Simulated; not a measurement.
# N2Nb2Cr2, PBE: a self-consistent calculation at fixed positions

Program: an electronic-structure code (development build), plane waves with its own PAW datasets. The cell matches entry 1528599 of the Crystallography Open Database, at 0.974 times its volume per atom.

## Input

Lengths are in Å, energies in eV and positions fractional. Keys for the starting density, mixing and convergence are left out.

```yaml
crystal:
  lattice:
    - [3.01042, 0.0, 0.0]
    - [0.0, 3.01042, 0.0]
    - [0.0, 0.0, 7.326312]
  atoms:
    - { symbol: "N", position: [0.0, 0.5, 0.35] }
    - { symbol: "N", position: [0.5, 0.0, 0.65] }
    - { symbol: Nb, position: [0.0, 0.5, 0.669] }
    - { symbol: Nb, position: [0.5, 0.0, 0.331] }
    - { symbol: Cr, position: [0.0, 0.5, 0.088] }
    - { symbol: Cr, position: [0.5, 0.0, 0.912] }
kpoints:
  mp_grid: { grid: [6, 6, 3], shift: [0.0, 0.0, 0.5] }
magnetization:
  spin_polarized: false
scf:
  occupations: { method: fermi_dirac }
  lower_state_search: "off"
hamiltonian:
  pseudopotentials: { kind: paw }
  xc: pbe
basis:
  ecutwfc: 420
```

## Result

- Free energy: -16632.5056 eV per cell, -2772.0843 eV per atom (its zero depends on the PAW datasets)
- Energy extrapolated to zero smearing: -16632.4591 eV per cell
- Valence electrons: 64
- k-points at the start of the run: 20
- Spin: not polarised

Electrons near each atom are the smooth valence density's integral over a sphere (radii in Å: N 1.02, Nb 1.40, Cr 1.40). The spheres may overlap, only waves up to 11 Å⁻¹ are summed, and the values aren't ionic charges.

| Atom | Electrons |
|---|---|
| N 1 | 5.19 |
| N 2 | 5.19 |
| Nb 3 | 11.83 |
| Nb 4 | 11.83 |
| Cr 5 | 14.03 |
| Cr 6 | 14.03 |

Long-wave Fourier components of the smooth valence density, as its integral over the cell times exp(-iG·r), in electrons:

| h k l | d, Å | Re | Im |
|---|---|---|---|
| 0 0 1 | 7.326 | 5.50 | 0.00 |
| 0 0 2 | 3.663 | -1.52 | 0.00 |
| 0 1 1 | 2.784 | 0.00 | 3.60 |
| 0 1 -1 | 2.784 | 0.00 | -3.60 |
| 1 0 1 | 2.784 | 0.00 | -3.60 |
| 1 0 -1 | 2.784 | 0.00 | 3.60 |
| 0 0 3 | 2.442 | 14.2 | 0.00 |
| 0 1 2 | 2.326 | 0.00 | 16.8 |
| 0 1 -2 | 2.326 | 0.00 | -16.8 |
| 1 0 2 | 2.326 | 0.00 | -16.8 |
| 1 0 -2 | 2.326 | 0.00 | 16.8 |
| 1 1 0 | 2.129 | -26.9 | 0.00 |
| 1 -1 0 | 2.129 | -26.9 | 0.00 |
| 1 1 1 | 2.044 | -5.06 | 0.00 |

This state isn't known to be the ground state.
